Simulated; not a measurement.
# Pd2SnZn, PBE: a self-consistent calculation at fixed positions

Program: an electronic-structure code (development build), plane waves with its own PAW datasets. The cell is a known structure type with other elements put in, then strained and with its atoms displaced. It was generated, and needn't be a real material.

## Input

Lengths are in Å, energies in eV and positions fractional. Keys for the starting density, mixing and convergence are left out.

```yaml
crystal:
  lattice:
    - [0.032305, 3.136052, 3.154643]
    - [3.079041, 0.018318, 3.168631]
    - [3.14779, 3.218788, -0.050431]
  atoms:
    - { symbol: Pd, position: [0.514116, 0.480324, 0.5186], spin: 1, spin_axis: [0.05445, -0.909, -0.41323] }
    - { symbol: Sn, position: [0.729482, 0.785837, 0.756042] }
    - { symbol: Zn, position: [0.249267, 0.249986, 0.226702] }
    - { symbol: Pd, position: [0.01573, 0.982586, 0.019236], spin: 1, spin_axis: [0.25348, 0.94556, 0.20411] }
kpoints:
  mp_grid: { grid: [5, 5, 5], shift: [0.0, 0.5, 0.5] }
magnetization:
  noncollinear: true
  spin_orbit: false
scf:
  occupations: { method: fermi_dirac, width: 0.0717 }
hamiltonian:
  pseudopotentials: { kind: paw }
  xc: pbe
basis:
  ecutwfc: 420
```

## Result

- Free energy: -23290.4716 eV per cell, -5822.6179 eV per atom (its zero depends on the PAW datasets)
- Energy extrapolated to zero smearing: -23290.4579 eV per cell
- Valence electrons: 62
- k-points at the start of the run: 63
- Spin: spinor wavefunctions, with every site's spin moment under 0.01 μB

Electrons near each atom are the smooth valence density's integral over a sphere (radii in Å: Pd 1.40, Sn 1.40, Zn 1.40). The spheres may overlap, only waves up to 11 Å⁻¹ are summed, and the values aren't ionic charges.

| Atom | Electrons |
|---|---|
| Pd 1 | 17.45 |
| Sn 2 | 12.50 |
| Zn 3 | 11.39 |
| Pd 4 | 17.46 |

Long-wave Fourier components of the smooth valence density, as its integral over the cell times exp(-iG·r), in electrons:

| h k l | d, Å | Re | Im |
|---|---|---|---|
| 0 0 1 | 3.715 | 1.72 | 0.26 |
| 1 1 1 | 3.638 | -2.69 | -0.57 |
| 0 1 0 | 3.607 | 2.11 | -0.29 |
| 1 0 0 | 3.587 | -1.17 | -0.08 |
| 1 1 0 | 3.186 | 7.22 | 1.35 |
| 1 0 1 | 3.167 | 6.72 | -7.27 |
| 0 1 1 | 3.096 | 7.39 | 0.88 |
| 0 1 -1 | 2.269 | 30.0 | 1.95 |
| 1 1 2 | 2.250 | 29.6 | -2.70 |
| 1 0 -1 | 2.233 | 30.0 | 0.44 |
| 2 1 1 | 2.224 | 29.6 | -2.19 |
| 1 2 1 | 2.208 | 29.3 | -0.68 |
| 1 -1 0 | 2.179 | 28.6 | -1.45 |
| 1 1 -1 | 1.938 | -0.56 | -1.32 |

This state isn't known to be the ground state.
